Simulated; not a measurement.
# O6AuGd3, PBE +U: a self-consistent calculation at fixed positions

Program: an electronic-structure code (development build), plane waves with its own PAW datasets. The cell is strained, with displaced atoms. It was generated, and needn't be a real material.

## Input

Lengths are in Å, energies in eV and positions fractional. Keys for the starting density, mixing and convergence are left out.

```yaml
crystal:
  lattice:
    - [3.602873, -0.007447, 0.0014]
    - [-0.113727, 5.440549, 0.037791]
    - [-1.543156, -0.039821, 6.729926]
  atoms:
    - { symbol: O, position: [0.126507, 0.807236, 0.781358] }
    - { symbol: O, position: [0.867997, 0.200914, 0.208571] }
    - { symbol: Au, position: [0.00598, 0.004482, 0.010341] }
    - { symbol: Gd, position: [0.001196, 0.002636, 0.50089] }
    - { symbol: O, position: [0.152961, 0.307137, 0.881866] }
    - { symbol: O, position: [0.845408, 0.709202, 0.110697] }
    - { symbol: Gd, position: [0.383387, 0.474335, 0.234108] }
    - { symbol: Gd, position: [0.606536, 0.525565, 0.769974] }
    - { symbol: O, position: [0.478683, 0.740752, 0.469302] }
    - { symbol: O, position: [0.538531, 0.265791, 0.5363] }
kpoints:
  mp_grid: { grid: [5, 4, 3], shift: [0.0, 0.5, 0.5] }
magnetization:
  spin_polarized: true
scf:
  occupations: { method: fermi_dirac, width: 0.014 }
hamiltonian:
  pseudopotentials: { kind: paw }
  xc: pbe
  hubbard: { projectors: atomic, sites: [{ species: Gd, l: f, u_eff: 5.47 }] }
basis:
  ecutwfc: 420
```

## Result

- Free energy: -44560.3811 eV per cell, -4456.0381 eV per atom (its zero depends on the PAW datasets)
- Energy extrapolated to zero smearing: -44560.3811 eV per cell
- Valence electrons: 109
- k-points at the start of the run: 30
- Spin: collinear
- Total spin moment of the cell: about -7.0 μB

Electrons near each atom are the smooth valence density's integral over a sphere (radii in Å: O 0.95, Au 1.40, Gd 1.40). The spheres may overlap, only waves up to 11 Å⁻¹ are summed, and the values aren't ionic charges. The spin moments are the program's own, from other spheres that don't overlap.

| Atom | Electrons | Spin moment, μB |
|---|---|---|
| O 1 | 5.75 | 0.02 |
| O 2 | 5.81 | -0.01 |
| Au 3 | 18.56 | 0.00 |
| Gd 4 | 15.93 | -6.79 |
| O 5 | 5.74 | 0.01 |
| O 6 | 5.78 | -0.01 |
| Gd 7 | 15.91 | 6.78 |
| Gd 8 | 15.96 | -6.76 |
| O 9 | 5.77 | 0.01 |
| O 10 | 5.78 | 0.01 |

Long-wave Fourier components of the smooth valence density, as its integral over the cell times exp(-iG·r), in electrons:

| h k l | d, Å | Re | Im |
|---|---|---|---|
| 0 0 1 | 6.731 | 4.72 | -0.54 |
| 0 1 0 | 5.440 | 1.14 | -0.59 |
| 0 1 1 | 4.232 | -7.56 | -1.28 |
| 0 1 -1 | 4.230 | 2.62 | 0.78 |
| 1 0 0 | 3.511 | 9.19 | -0.50 |
| 1 0 -1 | 3.444 | 17.5 | 0.65 |
| 0 0 2 | 3.365 | 3.26 | -1.98 |
| 1 -1 0 | 2.981 | 40.0 | 0.70 |
| 1 -1 -1 | 2.939 | -8.37 | 0.31 |
| 1 1 0 | 2.921 | 36.7 | -0.43 |
| 1 1 -1 | 2.881 | -15.9 | -0.07 |
| 0 1 2 | 2.863 | 37.0 | -2.56 |
| 1 0 1 | 2.862 | 10.5 | -1.27 |
| 0 1 -2 | 2.861 | 36.5 | 2.37 |

This state isn't known to be the ground state.
